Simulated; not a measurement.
# Cl2Y2, r2SCAN: a self-consistent calculation at fixed positions

Program: an electronic-structure code (development build), plane waves with its own PAW datasets. The cell is disordered. It was generated, and needn't be a real material.

## Input

Lengths are in Å, energies in eV and positions fractional. Keys for the starting density, mixing and convergence are left out.

```yaml
crystal:
  lattice:
    - [4.572746, 0.601977, 0.468409]
    - [0.318968, 4.587066, -0.273184]
    - [0.032317, -0.084384, 5.618256]
  atoms:
    - { symbol: Cl, position: [0.811271, 0.228461, 0.972548] }
    - { symbol: Cl, position: [0.692599, 0.204952, 0.407782] }
    - { symbol: "Y", position: [0.52561, 0.768463, 0.747345] }
    - { symbol: "Y", position: [0.121002, 0.601511, 0.272819] }
kpoints:
  mp_grid: { grid: [4, 4, 3], shift: [0.5, 0.0, 0.0] }
magnetization:
  spin_polarized: false
scf:
  occupations: { method: fermi_dirac, width: 0.0117 }
  lower_state_search: "off"
hamiltonian:
  pseudopotentials: { kind: paw }
  xc: r2scan
basis:
  ecutwfc: 500
```

## Result

- Free energy: -9889.4193 eV per cell, -2472.3548 eV per atom (its zero depends on the PAW datasets)
- Energy extrapolated to zero smearing: -9889.4180 eV per cell
- Valence electrons: 36
- k-points at the start of the run: 24
- Spin: not polarised

Electrons near each atom are the smooth valence density's integral over a sphere (radii in Å: Cl 1.28, Y 1.40). The spheres may overlap, only waves up to 11 Å⁻¹ are summed, and the values aren't ionic charges.

| Atom | Electrons |
|---|---|
| Cl 1 | 6.28 |
| Cl 2 | 6.29 |
| Y 3 | 8.72 |
| Y 4 | 8.71 |

Long-wave Fourier components of the smooth valence density, as its integral over the cell times exp(-iG·r), in electrons:

| h k l | d, Å | Re | Im |
|---|---|---|---|
| 0 0 1 | 5.562 | -0.53 | -2.00 |
| 1 0 0 | 4.516 | -1.82 | 5.70 |
| 0 1 0 | 4.500 | -3.01 | 1.93 |
| 1 0 1 | 3.735 | -1.46 | -8.41 |
| 0 1 -1 | 3.676 | 4.40 | -6.58 |
| 1 1 0 | 3.566 | 4.99 | 1.60 |
| 0 1 1 | 3.345 | -3.49 | 3.34 |
| 1 0 -1 | 3.315 | 5.56 | 9.52 |
| 1 1 1 | 3.029 | 12.5 | -4.81 |
| 1 1 -1 | 2.976 | -9.85 | -1.89 |
| 1 -1 0 | 2.909 | -11.4 | 7.20 |
| 0 0 2 | 2.781 | -4.90 | 5.01 |
| 1 -1 1 | 2.740 | -3.97 | 7.66 |
| 1 0 2 | 2.508 | -0.53 | 5.69 |

This state isn't known to be the ground state.
